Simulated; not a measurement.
# F6MnCs2, r2SCAN: a self-consistent calculation at fixed positions

Program: an electronic-structure code (development build), plane waves with its own PAW datasets. The cell is a known structure type with other elements put in, at an estimated volume. It was generated, and needn't be a real material.

## Input

Lengths are in Å, energies in eV and positions fractional. Keys for the starting density, mixing and convergence are left out.

```yaml
crystal:
  lattice:
    - [0.0, 4.558767, 4.558767]
    - [4.558767, 0.0, 4.558767]
    - [4.558767, 4.558767, 0.0]
  atoms:
    - { symbol: F, position: [0.808, 0.192, 0.192] }
    - { symbol: F, position: [0.192, 0.808, 0.192] }
    - { symbol: F, position: [0.192, 0.808, 0.808] }
    - { symbol: F, position: [0.808, 0.192, 0.808] }
    - { symbol: F, position: [0.192, 0.192, 0.808] }
    - { symbol: F, position: [0.808, 0.808, 0.192] }
    - { symbol: Mn, position: [0.0, 0.0, 0.0] }
    - { symbol: Cs, position: [0.25, 0.25, 0.25] }
    - { symbol: Cs, position: [0.75, 0.75, 0.75] }
kpoints:
  mp_grid: { grid: [4, 4, 4], shift: [0.0, 0.0, 0.0] }
magnetization:
  spin_polarized: false
scf:
  occupations: { method: fermi_dirac, width: 0.125 }
  lower_state_search: "off"
hamiltonian:
  pseudopotentials: { kind: paw }
  xc: r2scan
basis:
  ecutwfc: 500
```

## Result

- Free energy: -20141.2103 eV per cell, -2237.9123 eV per atom (its zero depends on the PAW datasets)
- Energy extrapolated to zero smearing: -20140.9517 eV per cell
- Valence electrons: 75
- k-points at the start of the run: 8
- Spin: not polarised

Electrons near each atom are the smooth valence density's integral over a sphere (radii in Å: F 0.96, Mn 1.40, Cs 1.40). The spheres may overlap, only waves up to 11 Å⁻¹ are summed, and the values aren't ionic charges.

| Atom | Electrons |
|---|---|
| F 1 | 6.77 |
| F 2 | 6.77 |
| F 3 | 6.77 |
| F 4 | 6.77 |
| F 5 | 6.77 |
| F 6 | 6.77 |
| Mn 7 | 17.74 |
| Cs 8 | 6.68 |
| Cs 9 | 6.68 |

Long-wave Fourier components of the smooth valence density, as its integral over the cell times exp(-iG·r), in electrons:

| h k l | d, Å | Re | Im |
|---|---|---|---|
| 0 1 0 | 5.264 | 26.8 | 0.00 |
| 1 0 0 | 5.264 | 26.8 | 0.00 |
| 1 1 1 | 5.264 | 26.8 | 0.00 |
| 0 0 1 | 5.264 | 26.8 | 0.00 |
| 0 1 1 | 4.559 | 17.5 | 0.00 |
| 1 0 1 | 4.559 | 17.5 | 0.00 |
| 1 1 0 | 4.559 | 17.5 | 0.00 |
| 1 -1 0 | 3.224 | 11.7 | 0.00 |
| 0 1 -1 | 3.224 | 11.7 | 0.00 |
| 1 0 -1 | 3.224 | 11.7 | 0.00 |
| 1 2 1 | 3.224 | 11.7 | 0.00 |
| 2 1 1 | 3.224 | 11.7 | 0.00 |
| 1 1 2 | 3.224 | 11.7 | 0.00 |
| 0 2 1 | 2.749 | 7.73 | 0.00 |

This state isn't known to be the ground state.
